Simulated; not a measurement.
# GeCa2Cl6, PBEsol: a self-consistent calculation at fixed positions

Program: an electronic-structure code (development build), plane waves with its own PAW datasets. The cell is a known structure type with other elements put in, at an estimated volume, with no exact symmetry. It was generated, and needn't be a real material.

## Input

Lengths are in Å, energies in eV and positions fractional. Keys for the starting density, mixing and convergence are left out.

```yaml
crystal:
  lattice:
    - [-0.02964965, 4.74039117, 4.72998613]
    - [4.75053412, -0.03919011, 4.73952659]
    - [4.74385148, 4.743251, -0.03250848]
  atoms:
    - { symbol: Ge, position: [0.002077, 0.991014, 0.006265] }
    - { symbol: Ca, position: [0.258999, 0.229796, 0.256653] }
    - { symbol: Ca, position: [0.722776, 0.757661, 0.760069] }
    - { symbol: Cl, position: [0.768056, 0.220565, 0.25859] }
    - { symbol: Cl, position: [0.223843, 0.752117, 0.265406] }
    - { symbol: Cl, position: [0.297427, 0.756603, 0.694666] }
    - { symbol: Cl, position: [0.727941, 0.26773, 0.760358] }
    - { symbol: Cl, position: [0.268328, 0.235006, 0.740846] }
    - { symbol: Cl, position: [0.778121, 0.724376, 0.206894] }
kpoints:
  mp_grid: { grid: [3, 3, 3], shift: [0.0, 0.5, 0.0] }
magnetization:
  spin_polarized: false
scf:
  occupations: { method: fermi_dirac }
  lower_state_search: "off"
hamiltonian:
  pseudopotentials: { kind: paw }
  xc: pbesol
basis:
  ecutwfc: 420
```

## Result

- Free energy: -14218.4813 eV per cell, -1579.8313 eV per atom (its zero depends on the PAW datasets)
- Energy extrapolated to zero smearing: -14218.4779 eV per cell
- Valence electrons: 76
- k-points at the start of the run: 14
- Spin: not polarised

Electrons near each atom are the smooth valence density's integral over a sphere (radii in Å: Ge 1.40, Ca 1.40, Cl 1.28). The spheres may overlap, only waves up to 11 Å⁻¹ are summed, and the values aren't ionic charges.

| Atom | Electrons |
|---|---|
| Ge 1 | 13.18 |
| Ca 2 | 8.13 |
| Ca 3 | 8.15 |
| Cl 4 | 6.25 |
| Cl 5 | 6.26 |
| Cl 6 | 6.19 |
| Cl 7 | 6.21 |
| Cl 8 | 6.23 |
| Cl 9 | 6.24 |

Long-wave Fourier components of the smooth valence density, as its integral over the cell times exp(-iG·r), in electrons:

| h k l | d, Å | Re | Im |
|---|---|---|---|
| 0 1 0 | 5.516 | 13.9 | 0.83 |
| 0 0 1 | 5.505 | 11.0 | -0.46 |
| 1 0 0 | 5.501 | 9.79 | -0.11 |
| 1 1 1 | 5.455 | 11.7 | -0.03 |
| 0 1 1 | 4.762 | 7.65 | -0.34 |
| 1 0 1 | 4.761 | 7.97 | -1.86 |
| 1 1 0 | 4.751 | 7.64 | -1.22 |
| 1 -1 0 | 3.380 | 14.0 | -2.23 |
| 0 1 -1 | 3.378 | 13.6 | 1.61 |
| 1 0 -1 | 3.372 | 15.0 | 8.70 |
| 1 2 1 | 3.355 | 14.4 | -1.66 |
| 1 1 2 | 3.354 | 13.7 | 1.37 |
| 2 1 1 | 3.348 | 13.8 | -1.71 |
| 1 -1 1 | 2.882 | 9.37 | -1.14 |

This state isn't known to be the ground state.
